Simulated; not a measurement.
# AgSm, a composed functional: a self-consistent calculation at fixed positions

Program: an electronic-structure code (development build), plane waves with its own PAW datasets. The cell matches entry 1509544 of the Crystallography Open Database, at 1.048 times its volume per atom.

## Input

Lengths are in Å, energies in eV and positions fractional. Keys for the starting density, mixing and convergence are left out.

```yaml
crystal:
  lattice:
    - [3.73100514, 0.0, 0.0]
    - [0.0, 3.73100514, 0.0]
    - [0.0, 0.0, 3.73100514]
  atoms:
    - { symbol: Ag, position: [0.0, 0.0, 0.0] }
    - { symbol: Sm, position: [0.5, 0.5, 0.5] }
kpoints:
  mp_grid: { grid: [5, 5, 5], shift: [0.5, 0.5, 0.5] }
magnetization:
  spin_polarized: false
scf:
  occupations: { method: fermi_dirac, width: 0.0362 }
  lower_state_search: "off"
hamiltonian:
  pseudopotentials: { kind: paw }
  xc:
    exchange: { pbe: { weight: 1.0, kappa: 1.142, mu: 0.2482 } }
    correlation: pbe
basis:
  ecutwfc: 420
```

## Result

- Free energy: -15898.4461 eV per cell, -7949.2230 eV per atom (its zero depends on the PAW datasets)
- Energy extrapolated to zero smearing: -15898.3851 eV per cell
- Valence electrons: 35
- k-points at the start of the run: 10
- Spin: not polarised

Electrons near each atom are the smooth valence density's integral over a sphere (radii in Å: Ag 1.40, Sm 1.40). The spheres may overlap, only waves up to 11 Å⁻¹ are summed, and the values aren't ionic charges.

| Atom | Electrons |
|---|---|
| Ag 1 | 18.08 |
| Sm 2 | 13.68 |

Long-wave Fourier components of the smooth valence density, as its integral over the cell times exp(-iG·r), in electrons:

| h k l | d, Å | Re | Im |
|---|---|---|---|
| 0 0 1 | 3.731 | 4.09 | 0.00 |
| 0 1 0 | 3.731 | 4.09 | 0.00 |
| 1 0 0 | 3.731 | 4.09 | 0.00 |
| 0 1 1 | 2.638 | 18.9 | 0.00 |
| 0 1 -1 | 2.638 | 18.9 | 0.00 |
| 1 0 1 | 2.638 | 18.9 | 0.00 |
| 1 0 -1 | 2.638 | 18.9 | 0.00 |
| 1 1 0 | 2.638 | 18.9 | 0.00 |
| 1 -1 0 | 2.638 | 18.9 | 0.00 |
| 1 1 1 | 2.154 | 3.22 | 0.00 |
| 1 1 -1 | 2.154 | 3.22 | 0.00 |
| 1 -1 1 | 2.154 | 3.22 | 0.00 |
| 1 -1 -1 | 2.154 | 3.22 | 0.00 |
| 0 0 2 | 1.865 | 12.0 | 0.00 |

A later search on this cell and these settings reached a state 32 meV per atom lower, so the state above isn't the ground state.
